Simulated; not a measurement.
# SH, Hartree-Fock: a self-consistent calculation at fixed positions

Program: an electronic-structure code (development build), plane waves with its own PAW datasets. The cell is a known structure type with other elements put in, at an estimated volume. It was generated, and needn't be a real material.

## Input

Lengths are in Å, energies in eV and positions fractional. Keys for the starting density, mixing and convergence are left out.

```yaml
crystal:
  lattice:
    - [0.0, 2.458811, 2.458811]
    - [2.458811, 0.0, 2.458811]
    - [2.458811, 2.458811, 0.0]
  atoms:
    - { symbol: S, position: [0.0, 0.0, 0.0] }
    - { symbol: H, position: [0.5, 0.5, 0.5] }
kpoints:
  mp_grid: { grid: [4, 4, 4], shift: [0, 0, 0] }
magnetization:
  spin_polarized: false
scf:
  occupations: { method: fermi_dirac }
hamiltonian:
  pseudopotentials: { kind: paw }
  xc: hf
basis:
  ecutwfc: 420
```

## Result

The hybrid ran on the mesh above. Its free energy and density were then corrected to a 6×6×6 mesh, by adding the change that a PBE run showed between the two meshes.

- Free energy: -897.1205 eV per cell, -448.5603 eV per atom (its zero depends on the PAW datasets)
- Valence electrons: 7
- k-points at the start of the run: 8
- Spin: not polarised

Electrons near each atom are the smooth valence density's integral over a sphere (radii in Å: S 1.32, H 0.66). The spheres may overlap, only waves up to 11 Å⁻¹ are summed, and the values aren't ionic charges.

| Atom | Electrons |
|---|---|
| S 1 | 4.78 |
| H 2 | 0.30 |

Long-wave Fourier components of the smooth valence density, as its integral over the cell times exp(-iG·r), in electrons:

| h k l | d, Å | Re | Im |
|---|---|---|---|
| 0 1 0 | 2.839 | 1.80 | 0.00 |
| 1 0 0 | 2.839 | 1.80 | 0.00 |
| 0 0 1 | 2.839 | 1.80 | 0.00 |
| 1 1 1 | 2.839 | 1.80 | 0.00 |
| 0 1 1 | 2.459 | 1.85 | 0.00 |
| 1 0 1 | 2.459 | 1.85 | 0.00 |
| 1 1 0 | 2.459 | 1.85 | 0.00 |
| 1 1 2 | 1.739 | 0.43 | 0.00 |
| 1 -1 0 | 1.739 | 0.43 | 0.00 |
| 0 1 -1 | 1.739 | 0.43 | 0.00 |
| 1 0 -1 | 1.739 | 0.43 | 0.00 |
| 1 2 1 | 1.739 | 0.43 | 0.00 |
| 2 1 1 | 1.739 | 0.43 | 0.00 |
| 0 1 2 | 1.483 | -0.11 | 0.00 |

A later search on this cell and these settings reached a state 242 meV per atom lower, so the state above isn't the ground state.
